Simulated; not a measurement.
# Pr2S4Rb2, PBE: a self-consistent calculation at fixed positions

Program: an electronic-structure code (development build), plane waves with its own PAW datasets. The cell is strained, with displaced atoms. It was generated, and needn't be a real material.

## Input

Lengths are in Å, energies in eV and positions fractional. Keys for the starting density, mixing and convergence are left out.

```yaml
crystal:
  lattice:
    - [6.479043, 3.737647, -0.001282]
    - [-2.160212, 3.738566, 0.001443]
    - [-2.16241, 1.247932, 7.809796]
  atoms:
    - { symbol: Pr, position: [0.233754, 0.259761, 0.501518] }
    - { symbol: Pr, position: [0.747436, 0.731107, 0.502305] }
    - { symbol: S, position: [0.113862, 0.647135, 0.69705] }
    - { symbol: S, position: [0.611586, 0.161711, 0.705771] }
    - { symbol: S, position: [0.396088, 0.847172, 0.306994] }
    - { symbol: S, position: [0.87263, 0.346741, 0.301523] }
    - { symbol: Rb, position: [0.004694, 0.989551, 0.997423] }
    - { symbol: Rb, position: [0.504257, 0.509028, 0.00765] }
kpoints:
  mp_grid: { grid: [3, 4, 3], shift: [0.5, 0.0, 0.5] }
magnetization:
  spin_polarized: false
scf:
  occupations: { method: fermi_dirac }
  lower_state_search: "off"
hamiltonian:
  pseudopotentials: { kind: paw }
  xc: pbe
basis:
  ecutwfc: 420
```

## Result

- Free energy: -24025.1968 eV per cell, -3003.1496 eV per atom (its zero depends on the PAW datasets)
- Energy extrapolated to zero smearing: -24024.6739 eV per cell
- Valence electrons: 68
- k-points at the start of the run: 19
- Spin: not polarised

Electrons near each atom are the smooth valence density's integral over a sphere (radii in Å: Pr 1.40, S 1.32, Rb 1.40). The spheres may overlap, only waves up to 11 Å⁻¹ are summed, and the values aren't ionic charges.

| Atom | Electrons |
|---|---|
| Pr 1 | 10.30 |
| Pr 2 | 10.32 |
| S 3 | 5.33 |
| S 4 | 5.28 |
| S 5 | 5.30 |
| S 6 | 5.31 |
| Rb 7 | 7.46 |
| Rb 8 | 7.47 |

Long-wave Fourier components of the smooth valence density, as its integral over the cell times exp(-iG·r), in electrons:

| h k l | d, Å | Re | Im |
|---|---|---|---|
| 0 0 1 | 7.809 | -13.7 | 0.15 |
| 1 0 0 | 7.386 | 0.31 | 0.60 |
| 1 0 -1 | 5.847 | -1.26 | -0.72 |
| 1 0 1 | 4.987 | -0.23 | 0.75 |
| 0 1 1 | 4.162 | 1.79 | 0.63 |
| 0 1 0 | 4.161 | -1.76 | 0.45 |
| 0 0 2 | 3.904 | 13.7 | -0.27 |
| 1 0 -2 | 3.702 | 1.29 | -0.57 |
| 1 -1 -1 | 3.694 | -2.57 | -0.75 |
| 2 0 0 | 3.693 | -1.63 | -2.31 |
| 1 1 0 | 3.691 | -2.05 | -1.48 |
| 2 0 -1 | 3.563 | 10.1 | 0.92 |
| 1 -1 0 | 3.562 | 10.3 | -0.09 |
| 1 1 1 | 3.562 | 10.3 | 0.83 |

This state isn't known to be the ground state.
